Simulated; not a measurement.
# ClLuO4Bi2, BLYP: a self-consistent calculation at fixed positions

Program: an electronic-structure code (development build), plane waves with its own PAW datasets. The cell is a known structure type with other elements put in, at an estimated volume, with no exact symmetry. It was generated, and needn't be a real material.

## Input

Lengths are in Å, energies in eV and positions fractional. Keys for the starting density, mixing and convergence are left out.

```yaml
crystal:
  lattice:
    - [3.60787821, 0.06022328, -0.0096021]
    - [0.06022328, 3.69469839, -0.00378841]
    - [-0.02224114, -0.00877458, 8.70756162]
  atoms:
    - { symbol: Cl, position: [0.032249, 0.040016, 0.488297] }
    - { symbol: Lu, position: [0.994574, 0.04427, 0.998629] }
    - { symbol: O, position: [0.453272, 0.027575, 0.854773] }
    - { symbol: O, position: [0.978836, 0.491117, 0.852619] }
    - { symbol: O, position: [0.5657, 0.997699, 0.16121] }
    - { symbol: O, position: [0.995061, 0.515467, 0.148858] }
    - { symbol: Bi, position: [0.487093, 0.450417, 0.71787] }
    - { symbol: Bi, position: [0.482263, 0.509173, 0.285027] }
kpoints:
  mp_grid: { grid: [5, 5, 2], shift: [0.0, 0.0, 0.0] }
magnetization:
  spin_polarized: false
scf:
  occupations: { method: gaussian, width: 0.2779 }
  lower_state_search: "off"
hamiltonian:
  pseudopotentials: { kind: paw }
  xc: blyp
basis:
  ecutwfc: 420
```

## Result

- Free energy: -42971.9052 eV per cell, -5371.4882 eV per atom (its zero depends on the PAW datasets)
- Energy extrapolated to zero smearing: -42971.9052 eV per cell
- Valence electrons: 86
- k-points at the start of the run: 26
- Spin: not polarised

Electrons near each atom are the smooth valence density's integral over a sphere (radii in Å: Cl 1.28, Lu 1.40, O 0.95, Bi 1.40). The spheres may overlap, only waves up to 11 Å⁻¹ are summed, and the values aren't ionic charges.

| Atom | Electrons |
|---|---|
| Cl 1 | 6.28 |
| Lu 2 | 23.41 |
| O 3 | 5.88 |
| O 4 | 5.84 |
| O 5 | 5.82 |
| O 6 | 5.82 |
| Bi 7 | 13.03 |
| Bi 8 | 12.96 |

Long-wave Fourier components of the smooth valence density, as its integral over the cell times exp(-iG·r), in electrons:

| h k l | d, Å | Re | Im |
|---|---|---|---|
| 0 0 1 | 8.707 | 25.1 | -0.63 |
| 0 0 2 | 4.354 | -0.52 | 1.85 |
| 0 1 0 | 3.693 | 4.34 | -9.28 |
| 1 0 0 | 3.606 | 5.41 | -0.64 |
| 0 1 -1 | 3.402 | 12.8 | -3.86 |
| 0 1 1 | 3.398 | 21.6 | -4.08 |
| 1 0 -1 | 3.338 | 16.6 | 2.59 |
| 1 0 1 | 3.326 | 20.7 | 2.30 |
| 0 0 3 | 2.902 | 5.71 | 0.87 |
| 0 1 -2 | 2.819 | 31.1 | -4.17 |
| 0 1 2 | 2.814 | 32.1 | -3.04 |
| 1 0 -2 | 2.784 | 30.5 | 0.51 |
| 1 0 2 | 2.770 | 35.4 | 0.57 |
| 1 1 0 | 2.624 | 14.8 | -1.57 |

This state isn't known to be the ground state.
